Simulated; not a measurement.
# Cl4Bi2Ag2S2, r2SCAN: a self-consistent calculation at fixed positions

Program: an electronic-structure code (development build), plane waves with its own PAW datasets. The cell is strained, with displaced atoms. It was generated, and needn't be a real material.

## Input

Lengths are in Å, energies in eV and positions fractional. Keys for the starting density, mixing and convergence are left out.

```yaml
crystal:
  lattice:
    - [3.888935, -0.065636, -0.017181]
    - [2.057789, -6.77574, 0.089267]
    - [0.038179, 0.125948, -8.617575]
  atoms:
    - { symbol: Cl, position: [0.338449, 0.321836, 0.437827] }
    - { symbol: Cl, position: [0.694869, 0.639041, 0.916147] }
    - { symbol: Cl, position: [0.71886, 0.672231, 0.568149] }
    - { symbol: Cl, position: [0.366578, 0.310566, 0.055764] }
    - { symbol: Bi, position: [0.335452, 0.404104, 0.752677] }
    - { symbol: Bi, position: [0.707561, 0.58188, 0.272434] }
    - { symbol: Ag, position: [0.045011, 0.979598, 0.497627] }
    - { symbol: Ag, position: [0.998235, 0.980508, 0.995723] }
    - { symbol: S, position: [0.961092, 0.162368, 0.758153] }
    - { symbol: S, position: [0.076026, 0.856618, 0.239018] }
kpoints:
  mp_grid: { grid: [5, 3, 2], shift: [0.5, 0.5, 0.0] }
magnetization:
  spin_polarized: false
scf:
  occupations: { method: gaussian, width: 0.0431 }
  lower_state_search: "off"
hamiltonian:
  pseudopotentials: { kind: paw }
  xc: r2scan
basis:
  ecutwfc: 500
```

## Result

- Free energy: -46182.3092 eV per cell, -4618.2309 eV per atom (its zero depends on the PAW datasets)
- Energy extrapolated to zero smearing: -46182.3092 eV per cell
- Valence electrons: 108
- k-points at the start of the run: 16
- Spin: not polarised

Electrons near each atom are the smooth valence density's integral over a sphere (radii in Å: Cl 1.28, Bi 1.40, Ag 1.40, S 1.32). The spheres may overlap, only waves up to 11 Å⁻¹ are summed, and the values aren't ionic charges.

| Atom | Electrons |
|---|---|
| Cl 1 | 6.24 |
| Cl 2 | 6.25 |
| Cl 3 | 6.26 |
| Cl 4 | 6.24 |
| Bi 5 | 12.70 |
| Bi 6 | 12.56 |
| Ag 7 | 18.04 |
| Ag 8 | 18.10 |
| S 9 | 5.51 |
| S 10 | 5.49 |

Long-wave Fourier components of the smooth valence density, as its integral over the cell times exp(-iG·r), in electrons:

| h k l | d, Å | Re | Im |
|---|---|---|---|
| 0 0 1 | 8.614 | -1.17 | 1.62 |
| 0 1 0 | 6.738 | 6.89 | 1.90 |
| 0 1 -1 | 5.385 | -10.8 | -0.86 |
| 0 1 1 | 5.233 | 12.8 | -3.07 |
| 0 0 2 | 4.307 | 15.5 | 5.28 |
| 1 1 0 | 3.769 | 21.3 | 0.04 |
| 1 0 0 | 3.702 | 19.7 | -2.19 |
| 0 1 -2 | 3.678 | 35.0 | 5.60 |
| 0 1 2 | 3.582 | 33.6 | 0.35 |
| 1 1 1 | 3.454 | -6.25 | 5.01 |
| 1 1 -1 | 3.452 | 10.4 | 4.59 |
| 1 0 1 | 3.422 | 7.72 | 1.64 |
| 1 0 -1 | 3.380 | -7.57 | 3.66 |
| 0 2 0 | 3.369 | 23.4 | 6.34 |

This state isn't known to be the ground state.
